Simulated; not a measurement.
# TlNd3, a composed functional: a self-consistent calculation at fixed positions

Program: an electronic-structure code (development build), plane waves with its own PAW datasets. The cell matches entry 1538088 of the Crystallography Open Database, at 0.979 times its volume per atom.

## Input

Lengths are in Å, energies in eV and positions fractional. Keys for the starting density, mixing and convergence are left out.

```yaml
crystal:
  lattice:
    - [4.89901862, 0.0, 0.0]
    - [0.0, 4.89901862, 0.0]
    - [0.0, 0.0, 4.89901862]
  atoms:
    - { symbol: Tl, position: [0.0, 0.0, 0.0] }
    - { symbol: Nd, position: [0.0, 0.5, 0.5] }
    - { symbol: Nd, position: [0.5, 0.0, 0.5] }
    - { symbol: Nd, position: [0.5, 0.5, 0.0] }
kpoints:
  mp_grid: { grid: [4, 4, 4], shift: [0.5, 0.5, 0.5] }
magnetization:
  spin_polarized: false
scf:
  occupations: { method: fermi_dirac }
  lower_state_search: "off"
hamiltonian:
  pseudopotentials: { kind: paw }
  xc: { exchange: { b88: 0.16, rpbe: 0.84 }, correlation: lyp }
basis:
  ecutwfc: 420
```

## Result

- Free energy: -33456.1025 eV per cell, -8364.0256 eV per atom (its zero depends on the PAW datasets)
- Energy extrapolated to zero smearing: -33455.4599 eV per cell
- Valence electrons: 55
- k-points at the start of the run: 4
- Spin: not polarised

Electrons near each atom are the smooth valence density's integral over a sphere (radii in Å: Tl 1.40, Nd 1.40). The spheres may overlap, only waves up to 11 Å⁻¹ are summed, and the values aren't ionic charges.

| Atom | Electrons |
|---|---|
| Tl 1 | 11.44 |
| Nd 2 | 11.65 |
| Nd 3 | 11.65 |
| Nd 4 | 11.65 |

Long-wave Fourier components of the smooth valence density, as its integral over the cell times exp(-iG·r), in electrons:

| h k l | d, Å | Re | Im |
|---|---|---|---|
| 0 0 1 | 4.899 | -0.09 | 0.00 |
| 0 1 0 | 4.899 | -0.09 | 0.00 |
| 1 0 0 | 4.899 | -0.09 | 0.00 |
| 0 1 1 | 3.464 | 0.37 | 0.00 |
| 0 1 -1 | 3.464 | 0.37 | 0.00 |
| 1 0 1 | 3.464 | 0.37 | 0.00 |
| 1 0 -1 | 3.464 | 0.37 | 0.00 |
| 1 1 0 | 3.464 | 0.37 | 0.00 |
| 1 -1 0 | 3.464 | 0.37 | 0.00 |
| 1 1 1 | 2.828 | 24.6 | 0.00 |
| 1 1 -1 | 2.828 | 24.6 | 0.00 |
| 1 -1 1 | 2.828 | 24.6 | 0.00 |
| 1 -1 -1 | 2.828 | 24.6 | 0.00 |
| 0 0 2 | 2.450 | 19.9 | 0.00 |

This state isn't known to be the ground state.
